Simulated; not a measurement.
# O8Na6Sb2, r2SCAN: a self-consistent calculation at fixed positions

Program: an electronic-structure code (development build), plane waves with its own PAW datasets. The cell is a known structure type with other elements put in, at an estimated volume, with no exact symmetry. It was generated, and needn't be a real material.

## Input

Lengths are in Å, energies in eV and positions fractional. Keys for the starting density, mixing and convergence are left out.

```yaml
crystal:
  lattice:
    - [5.64880772, -0.1294085, 0.01570606]
    - [-0.14727393, 6.55544323, 0.02284608]
    - [-1.74039917, 0.05789121, 5.09392853]
  atoms:
    - { symbol: O, position: [0.225786, 0.313878, 0.452197] }
    - { symbol: O, position: [0.758911, 0.352739, 0.999287] }
    - { symbol: O, position: [0.781055, 0.673499, 0.541171] }
    - { symbol: O, position: [0.221897, 0.644127, 0.980945] }
    - { symbol: Na, position: [0.489347, 0.401958, 0.265307] }
    - { symbol: Na, position: [0.491081, 0.575171, 0.744143] }
    - { symbol: Sb, position: [0.94586, 0.120685, 0.213553] }
    - { symbol: Sb, position: [0.039079, 0.867754, 0.742991] }
    - { symbol: O, position: [0.227112, 0.111222, 0.011184] }
    - { symbol: O, position: [0.783069, 0.115773, 0.542369] }
    - { symbol: O, position: [0.782284, 0.886029, 0.964763] }
    - { symbol: O, position: [0.191765, 0.900902, 0.491078] }
    - { symbol: Na, position: [0.511699, 0.885268, 0.24719] }
    - { symbol: Na, position: [0.513336, 0.150117, 0.787344] }
    - { symbol: Na, position: [0.016199, 0.621336, 0.257665] }
    - { symbol: Na, position: [0.007376, 0.388306, 0.733623] }
kpoints:
  mp_grid: { grid: [4, 3, 4], shift: [0.5, 0.0, 0.5] }
magnetization:
  spin_polarized: false
scf:
  occupations: { method: methfessel_paxton, width: 0.0191 }
  lower_state_search: "off"
hamiltonian:
  pseudopotentials: { kind: paw }
  xc: r2scan
basis:
  ecutwfc: 500
```

## Result

- Free energy: -26483.6753 eV per cell, -1655.2297 eV per atom (its zero depends on the PAW datasets)
- Energy extrapolated to zero smearing: -26483.6753 eV per cell
- Valence electrons: 132
- k-points at the start of the run: 24
- Spin: not polarised

Electrons near each atom are the smooth valence density's integral over a sphere (radii in Å: O 0.95, Na 1.40, Sb 1.40). The spheres may overlap, only waves up to 11 Å⁻¹ are summed, and the values aren't ionic charges.

| Atom | Electrons |
|---|---|
| O 1 | 5.70 |
| O 2 | 5.73 |
| O 3 | 5.75 |
| O 4 | 5.72 |
| Na 5 | 8.50 |
| Na 6 | 8.45 |
| Sb 7 | 13.30 |
| Sb 8 | 13.80 |
| O 9 | 5.67 |
| O 10 | 5.64 |
| O 11 | 5.70 |
| O 12 | 5.82 |
| Na 13 | 8.55 |
| Na 14 | 8.86 |
| Na 15 | 8.64 |
| Na 16 | 8.69 |

Long-wave Fourier components of the smooth valence density, as the integral over the cell of the density times exp(-iG·r), in electrons:

| h k l | d, Å | Re | Im |
|---|---|---|---|
| 0 1 0 | 6.550 | 8.37 | -1.94 |
| 1 0 0 | 5.347 | 15.6 | 0.40 |
| 0 0 1 | 5.099 | 2.26 | 2.53 |
| 1 0 -1 | 4.474 | -2.03 | -0.23 |
| 1 -1 0 | 4.227 | 5.02 | -1.70 |
| 1 1 0 | 4.062 | 11.0 | 6.90 |
| 0 1 1 | 4.037 | -2.97 | -3.96 |
| 0 1 -1 | 4.010 | 6.69 | -0.83 |
| 1 -1 -1 | 3.766 | -16.3 | 1.02 |
| 1 1 -1 | 3.627 | 8.79 | -2.05 |
| 0 2 0 | 3.275 | 1.05 | 0.34 |
| 1 0 1 | 3.212 | -1.98 | 1.99 |
| 1 -1 1 | 2.907 | 3.05 | 1.70 |
| 1 1 1 | 2.861 | 0.63 | 3.04 |

This state isn't known to be the ground state.
